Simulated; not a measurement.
# Ga3InEr4, PBE +U: a self-consistent calculation at fixed positions

Program: an electronic-structure code (development build), plane waves with its own PAW datasets. The cell is a crystal's, with a point defect. It was generated, and needn't be a real material.

## Input

Lengths are in Å, energies in eV and positions fractional. Keys for the starting density, mixing and convergence are left out.

```yaml
crystal:
  lattice:
    - [4.315458, 0.000789, 0.005516]
    - [2.156721, -5.503223, -0.001821]
    - [-0.010434, -0.006778, -8.129478]
  atoms:
    - { symbol: Ga, position: [0.447046, 0.147981, 0.38407] }
    - { symbol: In, position: [0.446781, 0.145604, 0.874711] }
    - { symbol: Ga, position: [0.569459, 0.857592, 0.126889] }
    - { symbol: Ga, position: [0.556448, 0.861365, 0.614018] }
    - { symbol: Er, position: [0.118944, 0.729292, 0.368757], spin: 3.0 }
    - { symbol: Er, position: [0.14182, 0.729893, 0.887089], spin: 3.0 }
    - { symbol: Er, position: [0.851119, 0.277145, 0.128806], spin: 3.0 }
    - { symbol: Er, position: [0.872207, 0.290518, 0.618784], spin: 3.0 }
kpoints:
  mp_grid: { grid: [5, 3, 3], shift: [0.0, 0.0, 0.5] }
magnetization:
  spin_polarized: true
scf:
  occupations: { method: fermi_dirac }
hamiltonian:
  pseudopotentials: { kind: paw }
  xc: pbe
  hubbard:
    projectors: all-electron-ortho-atomic
    sites: [{ species: Er, l: f, u_eff: 6.79 }]
basis:
  ecutwfc: 420
```

## Result

- Free energy: -65296.9202 eV per cell, -8162.1150 eV per atom (its zero depends on the PAW datasets)
- Energy extrapolated to zero smearing: -65296.8300 eV per cell
- Valence electrons: 140
- k-points at the start of the run: 23
- Spin: collinear
- Total spin moment of the cell: about 12.7 μB

Electrons near each atom are the smooth valence density's integral over a sphere (radii in Å: Ga 1.40, In 1.40, Er 1.40). The spheres may overlap, only waves up to 11 Å⁻¹ are summed, and the values aren't ionic charges. The spin moments are the program's own, from other spheres that don't overlap.

| Atom | Electrons | Spin moment, μB |
|---|---|---|
| Ga 1 | 12.25 | -0.01 |
| In 2 | 11.82 | -0.01 |
| Ga 3 | 12.26 | -0.01 |
| Ga 4 | 12.23 | -0.01 |
| Er 5 | 19.76 | 3.06 |
| Er 6 | 19.75 | 3.07 |
| Er 7 | 19.78 | 3.07 |
| Er 8 | 19.76 | 3.07 |

Long-wave Fourier components of the smooth valence density, as its integral over the cell times exp(-iG·r), in electrons:

| h k l | d, Å | Re | Im |
|---|---|---|---|
| 0 0 1 | 8.129 | -0.69 | -3.05 |
| 0 1 0 | 5.504 | 15.4 | 0.53 |
| 0 1 1 | 4.561 | 0.88 | 1.61 |
| 0 1 -1 | 4.554 | -0.90 | 3.44 |
| 0 0 2 | 4.065 | 4.13 | -1.19 |
| 1 0 0 | 4.018 | 6.59 | 2.69 |
| 1 1 0 | 4.017 | 6.88 | 0.62 |
| 1 0 -1 | 3.607 | -2.24 | -0.23 |
| 1 1 -1 | 3.604 | 1.53 | 2.71 |
| 1 1 1 | 3.599 | 8.32 | 0.87 |
| 1 0 1 | 3.598 | 2.27 | -1.52 |
| 0 1 2 | 3.272 | -29.2 | 1.74 |
| 0 1 -2 | 3.267 | 31.2 | -0.45 |
| 1 0 -2 | 2.862 | -54.1 | -2.65 |

This state isn't known to be the ground state. An open f shell has many self-consistent states, and a run often ends in a higher one.
